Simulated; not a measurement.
# O2Li, r2SCAN: a self-consistent calculation at fixed positions

Program: an electronic-structure code (development build), plane waves with its own PAW datasets. The cell is a known structure type with other elements put in, at an estimated volume. It was generated, and needn't be a real material.

## Input

Lengths are in Å, energies in eV and positions fractional. Keys for the starting density, mixing and convergence are left out.

```yaml
crystal:
  lattice:
    - [0.0, 2.22414, 2.22414]
    - [2.22414, 0.0, 2.22414]
    - [2.22414, 2.22414, 0.0]
  atoms:
    - { symbol: O, position: [0.25, 0.25, 0.25] }
    - { symbol: O, position: [0.75, 0.75, 0.75] }
    - { symbol: Li, position: [0.0, 0.0, 0.0] }
kpoints:
  mp_grid: { grid: [7, 7, 7], shift: [0.0, 0.0, 0.0] }
magnetization:
  spin_polarized: false
scf:
  occupations: { method: fermi_dirac, width: 0.0162 }
  lower_state_search: "off"
hamiltonian:
  pseudopotentials: { kind: paw }
  xc: r2scan
basis:
  ecutwfc: 500
```

## Result

- Free energy: -1336.5967 eV per cell, -445.5322 eV per atom (its zero depends on the PAW datasets)
- Energy extrapolated to zero smearing: -1336.5958 eV per cell
- Valence electrons: 15
- k-points at the start of the run: 20
- Spin: not polarised

Electrons near each atom are the smooth valence density's integral over a sphere (radii in Å: O 0.95, Li 1.40). The spheres may overlap, only waves up to 11 Å⁻¹ are summed, and the values aren't ionic charges.

| Atom | Electrons |
|---|---|
| O 1 | 5.34 |
| O 2 | 5.34 |
| Li 3 | 5.09 |

Long-wave Fourier components of the smooth valence density, as the integral over the cell of the density times exp(-iG·r), in electrons:

| h k l | d, Å | Re | Im |
|---|---|---|---|
| 0 0 1 | 2.568 | 1.74 | 0.00 |
| 0 1 0 | 2.568 | 1.74 | 0.00 |
| 1 0 0 | 2.568 | 1.74 | 0.00 |
| 1 1 1 | 2.568 | 1.74 | 0.00 |
| 0 1 1 | 2.224 | -5.03 | 0.00 |
| 1 0 1 | 2.224 | -5.03 | 0.00 |
| 1 1 0 | 2.224 | -5.03 | 0.00 |
| 0 1 -1 | 1.573 | 5.15 | 0.00 |
| 1 0 -1 | 1.573 | 5.15 | 0.00 |
| 1 1 2 | 1.573 | 5.15 | 0.00 |
| 1 -1 0 | 1.573 | 5.15 | 0.00 |
| 1 2 1 | 1.573 | 5.15 | 0.00 |
| 2 1 1 | 1.573 | 5.15 | 0.00 |
| 0 1 2 | 1.341 | 1.09 | 0.00 |

This state isn't known to be the ground state.
